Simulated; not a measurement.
# SnCl2N2H4, LDA: a self-consistent calculation at fixed positions

Program: an electronic-structure code (development build), plane waves with its own PAW datasets. The cell is a known structure type with other elements put in, at an estimated volume, with no exact symmetry. It was generated, and needn't be a real material.

## Input

Lengths are in Å, energies in eV and positions fractional. Keys for the starting density, mixing and convergence are left out.

```yaml
crystal:
  lattice:
    - [-0.03032479, 3.81024942, 0.03085943]
    - [6.18994533, -1.95503143, -0.07977913]
    - [1.63504125, -0.05883604, -5.43061476]
  atoms:
    - { symbol: Sn, position: [0.985353, 0.997646, 0.00275] }
    - { symbol: Cl, position: [0.884332, 0.764665, 0.750686] }
    - { symbol: Cl, position: [0.129806, 0.243808, 0.242908] }
    - { symbol: "N", position: [0.590781, 0.21932, 0.757073] }
    - { symbol: "N", position: [0.371077, 0.763938, 0.232161] }
    - { symbol: H, position: [0.60108, 0.2057, 0.567276] }
    - { symbol: H, position: [0.407821, 0.795108, 0.417189] }
    - { symbol: H, position: [0.696185, 0.398234, 0.764889] }
    - { symbol: H, position: [0.307254, 0.593993, 0.218528] }
kpoints:
  mp_grid: { grid: [5, 3, 4], shift: [0.5, 0.5, 0.0] }
magnetization:
  spin_polarized: false
scf:
  occupations: { method: fermi_dirac }
  lower_state_search: "off"
hamiltonian:
  pseudopotentials: { kind: paw }
  xc: lda
basis:
  ecutwfc: 420
```

## Result

- Free energy: -8780.6778 eV per cell, -975.6309 eV per atom (its zero depends on the PAW datasets)
- Energy extrapolated to zero smearing: -8780.6778 eV per cell
- Valence electrons: 42
- k-points at the start of the run: 31
- Spin: not polarised

Electrons near each atom are the smooth valence density's integral over a sphere (radii in Å: Sn 1.40, Cl 1.28, N 1.02, H 0.66). The spheres may overlap, only waves up to 11 Å⁻¹ are summed, and the values aren't ionic charges.

| Atom | Electrons |
|---|---|
| Sn 1 | 12.15 |
| Cl 2 | 6.23 |
| Cl 3 | 6.22 |
| N 4 | 4.94 |
| N 5 | 4.96 |
| H 6 | 0.79 |
| H 7 | 0.76 |
| H 8 | 0.77 |
| H 9 | 0.83 |

Long-wave Fourier components of the smooth valence density, as its integral over the cell times exp(-iG·r), in electrons:

| h k l | d, Å | Re | Im |
|---|---|---|---|
| 0 1 0 | 5.894 | 12.8 | 0.19 |
| 0 0 1 | 5.413 | 11.2 | -0.18 |
| 0 1 1 | 4.755 | 9.74 | 0.87 |
| 1 -1 0 | 3.636 | 8.68 | 0.24 |
| 1 0 0 | 3.614 | 8.01 | -0.10 |
| 0 1 -1 | 3.501 | 8.26 | -0.18 |
| 1 -1 -1 | 3.181 | -2.39 | 0.86 |
| 1 0 1 | 3.117 | -2.09 | -0.04 |
| 0 2 1 | 2.989 | 8.36 | 0.30 |
| 0 2 0 | 2.947 | -5.86 | -0.07 |
| 1 0 -1 | 2.905 | 18.2 | 0.77 |
| 1 -1 1 | 2.878 | 18.2 | 0.94 |
| 0 1 2 | 2.796 | 7.16 | -0.10 |
| 1 -2 0 | 2.749 | 8.45 | 0.44 |

This state isn't known to be the ground state.
